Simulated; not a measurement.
# I6Tl2Be2, r2SCAN: a self-consistent calculation at fixed positions

Program: an electronic-structure code (development build), plane waves with its own PAW datasets. The cell is a known structure type with other elements put in, at an estimated volume. It was generated, and needn't be a real material.

## Input

Lengths are in Å, energies in eV and positions fractional. Keys for the starting density, mixing and convergence are left out.

```yaml
crystal:
  lattice:
    - [4.4327, 0.0, 0.0]
    - [2.21635, -7.133053, 0.0]
    - [0.0, 0.0, -11.364005]
  atoms:
    - { symbol: I, position: [0.9224, 0.1552, 0.75] }
    - { symbol: I, position: [0.0776, 0.8448, 0.25] }
    - { symbol: Tl, position: [0.2489, 0.5022, 0.75] }
    - { symbol: Tl, position: [0.7511, 0.4978, 0.25] }
    - { symbol: I, position: [0.6436, 0.7128, 0.9435] }
    - { symbol: I, position: [0.3564, 0.2872, 0.4435] }
    - { symbol: I, position: [0.3564, 0.2872, 0.0565] }
    - { symbol: I, position: [0.6436, 0.7128, 0.5565] }
    - { symbol: Be, position: [0.0, 0.0, 0.0] }
    - { symbol: Be, position: [0.0, 0.0, 0.5] }
kpoints:
  mp_grid: { grid: [4, 3, 2], shift: [0.0, 0.5, 0.0] }
magnetization:
  spin_polarized: false
scf:
  occupations: { method: methfessel_paxton, width: 0.0356 }
  lower_state_search: "off"
hamiltonian:
  pseudopotentials: { kind: paw }
  xc: r2scan
basis:
  ecutwfc: 500
```

## Result

- Free energy: -68274.4325 eV per cell, -6827.4433 eV per atom (its zero depends on the PAW datasets)
- Energy extrapolated to zero smearing: -68274.4325 eV per cell
- Valence electrons: 132
- k-points at the start of the run: 14
- Spin: not polarised

Electrons near each atom are the smooth valence density's integral over a sphere (radii in Å: I 1.40, Tl 1.40, Be 1.31). The spheres may overlap, only waves up to 11 Å⁻¹ are summed, and the values aren't ionic charges.

| Atom | Electrons |
|---|---|
| I 1 | 15.05 |
| I 2 | 15.05 |
| Tl 3 | 11.17 |
| Tl 4 | 11.17 |
| I 5 | 15.05 |
| I 6 | 15.05 |
| I 7 | 15.05 |
| I 8 | 15.05 |
| Be 9 | 0.87 |
| Be 10 | 0.87 |

Long-wave Fourier components of the smooth valence density, as its integral over the cell times exp(-iG·r), in electrons:

| h k l | d, Å | Re | Im |
|---|---|---|---|
| 0 1 0 | 7.133 | -16.8 | 0.00 |
| 0 1 1 | 6.042 | 4.14 | 0.00 |
| 0 1 -1 | 6.042 | -4.14 | 0.00 |
| 0 0 2 | 5.682 | -3.97 | 0.00 |
| 0 1 2 | 4.444 | -3.56 | 0.00 |
| 0 1 -2 | 4.444 | -3.56 | 0.00 |
| 1 0 0 | 4.233 | -7.68 | 0.00 |
| 1 1 0 | 4.233 | -7.68 | 0.00 |
| 1 0 1 | 3.967 | -7.51 | 0.00 |
| 1 0 -1 | 3.967 | 7.51 | 0.00 |
| 1 1 1 | 3.967 | 7.51 | 0.00 |
| 1 1 -1 | 3.967 | -7.51 | 0.00 |
| 0 2 0 | 3.567 | -32.7 | 0.00 |
| 0 2 1 | 3.403 | 28.1 | 0.00 |

This state isn't known to be the ground state.
